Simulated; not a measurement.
# Yb3Pd3Tl3, PBE: a self-consistent calculation at fixed positions

Program: an electronic-structure code (development build), plane waves with its own PAW datasets. The cell is strained, with displaced atoms. It was generated, and needn't be a real material.

## Input

Lengths are in Å, energies in eV and positions fractional. Keys for the starting density, mixing and convergence are left out.

```yaml
crystal:
  lattice:
    - [3.636828, 6.656822, -0.099116]
    - [-3.936988, 6.830119, -0.233826]
    - [0.068044, -0.097096, 3.93029]
  atoms:
    - { symbol: Yb, position: [0.582455, 0.414716, 0.486941] }
    - { symbol: Yb, position: [0.403833, 0.002611, 0.484528] }
    - { symbol: Yb, position: [0.970742, 0.595589, 0.483102] }
    - { symbol: Pd, position: [0.999776, 0.02757, 0.521577] }
    - { symbol: Pd, position: [0.351264, 0.339945, 0.011093] }
    - { symbol: Pd, position: [0.688346, 0.635626, 0.920417] }
    - { symbol: Tl, position: [0.250688, 0.760539, 0.981765] }
    - { symbol: Tl, position: [0.73955, 0.012865, 0.996664] }
    - { symbol: Tl, position: [0.993277, 0.236576, 0.060359] }
kpoints:
  mp_grid: { grid: [3, 3, 5], shift: [0.5, 0.5, 0.5] }
magnetization:
  spin_polarized: false
scf:
  occupations: { method: fermi_dirac }
  lower_state_search: "off"
hamiltonian:
  pseudopotentials: { kind: paw }
  xc: pbe
basis:
  ecutwfc: 420
```

## Result

- Free energy: -96640.0874 eV per cell, -10737.7875 eV per atom (its zero depends on the PAW datasets)
- Energy extrapolated to zero smearing: -96639.8950 eV per cell
- Valence electrons: 165
- k-points at the start of the run: 23
- Spin: not polarised

Electrons near each atom are the smooth valence density's integral over a sphere (radii in Å: Yb 1.40, Pd 1.40, Tl 1.40). The spheres may overlap, only waves up to 11 Å⁻¹ are summed, and the values aren't ionic charges.

| Atom | Electrons |
|---|---|
| Yb 1 | 22.11 |
| Yb 2 | 22.02 |
| Yb 3 | 22.06 |
| Pd 4 | 17.55 |
| Pd 5 | 17.30 |
| Pd 6 | 17.37 |
| Tl 7 | 11.42 |
| Tl 8 | 11.44 |
| Tl 9 | 11.57 |

Long-wave Fourier components of the smooth valence density, as its integral over the cell times exp(-iG·r), in electrons:

| h k l | d, Å | Re | Im |
|---|---|---|---|
| 1 1 0 | 6.732 | -0.59 | -5.76 |
| 0 1 0 | 6.722 | -5.50 | -4.41 |
| 1 0 0 | 6.475 | -4.58 | 4.85 |
| 1 2 0 | 3.937 | 11.7 | -24.3 |
| 0 0 1 | 3.925 | -18.1 | 0.16 |
| 2 1 0 | 3.788 | 4.99 | 5.89 |
| 1 -1 0 | 3.783 | 11.4 | -26.5 |
| 0 1 -1 | 3.472 | 2.85 | -0.07 |
| 1 1 -1 | 3.464 | -3.87 | 5.03 |
| 2 2 0 | 3.366 | 23.3 | -1.63 |
| 1 0 1 | 3.365 | -10.8 | -3.61 |
| 0 2 0 | 3.361 | 29.3 | -8.46 |
| 1 0 -1 | 3.348 | 0.14 | 0.64 |
| 1 1 1 | 3.322 | 3.09 | 7.85 |

This state isn't known to be the ground state.
